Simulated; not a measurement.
# AuAg2Br2O2, r2SCAN: a self-consistent calculation at fixed positions

Program: an electronic-structure code (development build), plane waves with its own PAW datasets. The cell is a crystal's, with a point defect. It was generated, and needn't be a real material.

## Input

Lengths are in Å, energies in eV and positions fractional. Keys for the starting density, mixing and convergence are left out.

```yaml
crystal:
  lattice:
    - [3.885591, 0.030191, -0.044478]
    - [0.030191, 3.887987, 0.007646]
    - [-0.123679, 0.021262, 10.739977]
  atoms:
    - { symbol: Au, position: [0.316109, 0.251815, 0.893363] }
    - { symbol: Ag, position: [0.230484, 0.234842, 0.333111] }
    - { symbol: Ag, position: [0.73889, 0.791447, 0.663574] }
    - { symbol: Br, position: [0.256215, 0.275555, 0.609583] }
    - { symbol: Br, position: [0.704696, 0.742034, 0.411533] }
    - { symbol: O, position: [0.707866, 0.253501, 0.998247] }
    - { symbol: O, position: [0.207944, 0.74856, 0.010189] }
kpoints:
  mp_grid: { grid: [5, 5, 2], shift: [0.0, 0.0, 0.5] }
magnetization:
  spin_polarized: false
scf:
  occupations: { method: fermi_dirac }
  lower_state_search: "off"
hamiltonian:
  pseudopotentials: { kind: paw }
  xc: r2scan
total_charge: -2
basis:
  ecutwfc: 500
```

## Result

- Free energy: -35070.8725 eV per cell, -5010.1246 eV per atom (its zero depends on the PAW datasets)
- Energy extrapolated to zero smearing: -35070.7875 eV per cell
- Valence electrons: 85
- k-points at the start of the run: 25
- Spin: not polarised

Electrons near each atom are the smooth valence density's integral over a sphere (radii in Å: Au 1.40, Ag 1.40, Br 1.40, O 0.95). The spheres may overlap, only waves up to 11 Å⁻¹ are summed, and the values aren't ionic charges.

| Atom | Electrons |
|---|---|
| Au 1 | 17.96 |
| Ag 2 | 17.99 |
| Ag 3 | 18.05 |
| Br 4 | 6.29 |
| Br 5 | 6.27 |
| O 6 | 5.54 |
| O 7 | 5.38 |

Long-wave Fourier components of the smooth valence density, as its integral over the cell times exp(-iG·r), in electrons:

| h k l | d, Å | Re | Im |
|---|---|---|---|
| 0 0 1 | 10.738 | -2.93 | 11.5 |
| 0 0 2 | 5.369 | 2.33 | 14.2 |
| 0 1 0 | 3.888 | 4.01 | -14.2 |
| 1 0 0 | 3.885 | -6.27 | -12.8 |
| 1 0 -1 | 3.680 | 9.11 | -4.62 |
| 0 1 1 | 3.660 | -13.1 | -9.19 |
| 0 1 -1 | 3.651 | 8.66 | -12.4 |
| 1 0 1 | 3.626 | -16.3 | -15.4 |
| 0 0 3 | 3.579 | 34.3 | 11.5 |
| 1 0 -2 | 3.182 | -29.2 | 2.25 |
| 0 1 2 | 3.155 | 26.7 | -2.92 |
| 0 1 -2 | 3.143 | -31.7 | 0.45 |
| 1 0 2 | 3.113 | 25.3 | -4.57 |
| 1 1 0 | 2.769 | -29.9 | 6.03 |

This state isn't known to be the ground state.
